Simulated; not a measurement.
# Cs3F6Tb, a composed functional +U: a self-consistent calculation at fixed positions

Program: an electronic-structure code (development build), plane waves with its own PAW datasets. The cell matches entry 1535589 of the Crystallography Open Database, at 0.978 times its volume per atom.

## Input

Lengths are in Å, energies in eV and positions fractional. Keys for the starting density, mixing and convergence are left out.

```yaml
crystal:
  lattice:
    - [0.0, 4.86332, 4.86332]
    - [4.86332, 0.0, 4.86332]
    - [4.86332, 4.86332, 0.0]
  atoms:
    - { symbol: Cs, position: [0.25, 0.25, 0.25] }
    - { symbol: Cs, position: [0.75, 0.75, 0.75] }
    - { symbol: Cs, position: [0.5, 0.5, 0.5] }
    - { symbol: F, position: [0.8, 0.2, 0.2] }
    - { symbol: F, position: [0.2, 0.8, 0.2] }
    - { symbol: F, position: [0.2, 0.8, 0.8] }
    - { symbol: F, position: [0.8, 0.2, 0.8] }
    - { symbol: F, position: [0.2, 0.2, 0.8] }
    - { symbol: F, position: [0.8, 0.8, 0.2] }
    - { symbol: Tb, position: [0.0, 0.0, 0.0] }
kpoints:
  mp_grid: { grid: [3, 3, 3], shift: [0.0, 0.0, 0.0] }
magnetization:
  spin_polarized: false
scf:
  occupations: { method: fermi_dirac }
hamiltonian:
  pseudopotentials: { kind: paw }
  xc: { exchange: r2scan, correlation: pbe }
  hubbard:
    projectors: all-electron-ortho-atomic
    sites: [{ species: Tb, l: f, u_eff: 6.44 }]
basis:
  ecutwfc: 500
```

## Result

- Free energy: -31878.0693 eV per cell, -3187.8069 eV per atom (its zero depends on the PAW datasets)
- Energy extrapolated to zero smearing: -31878.0693 eV per cell
- Valence electrons: 88
- k-points at the start of the run: 14 (the crystal's symmetry wasn't imposed)
- Spin: not polarised

Electrons near each atom are the smooth valence density's integral over a sphere (radii in Å: Cs 1.40, F 0.96, Tb 1.40). The spheres may overlap, only waves up to 11 Å⁻¹ are summed, and the values aren't ionic charges.

| Atom | Electrons |
|---|---|
| Cs 1 | 6.68 |
| Cs 2 | 6.68 |
| Cs 3 | 6.72 |
| F 4 | 6.84 |
| F 5 | 6.84 |
| F 6 | 6.84 |
| F 7 | 6.84 |
| F 8 | 6.84 |
| F 9 | 6.84 |
| Tb 10 | 18.25 |

Eigenvalues of the Hubbard occupation matrices (for one spin):

- Tb 10 4f: 0.01 0.03 0.03 1.00 1.00 1.00 1.00

Long-wave Fourier components of the smooth valence density, as its integral over the cell times exp(-iG·r), in electrons:

| h k l | d, Å | Re | Im |
|---|---|---|---|
| 0 1 0 | 5.616 | 22.0 | 0.00 |
| 1 0 0 | 5.616 | 22.0 | 0.00 |
| 0 0 1 | 5.616 | 22.0 | 0.00 |
| 1 1 1 | 5.616 | 22.0 | 0.00 |
| 0 1 1 | 4.863 | 25.3 | 0.00 |
| 1 0 1 | 4.863 | 25.3 | 0.00 |
| 1 1 0 | 4.863 | 25.3 | 0.00 |
| 1 -1 0 | 3.439 | 16.8 | 0.00 |
| 0 1 -1 | 3.439 | 16.8 | 0.00 |
| 1 0 -1 | 3.439 | 16.8 | 0.00 |
| 1 2 1 | 3.439 | 16.8 | 0.00 |
| 2 1 1 | 3.439 | 16.8 | 0.00 |
| 1 1 2 | 3.439 | 16.8 | 0.00 |
| 0 1 2 | 2.933 | 6.46 | 0.00 |

This state isn't known to be the ground state.
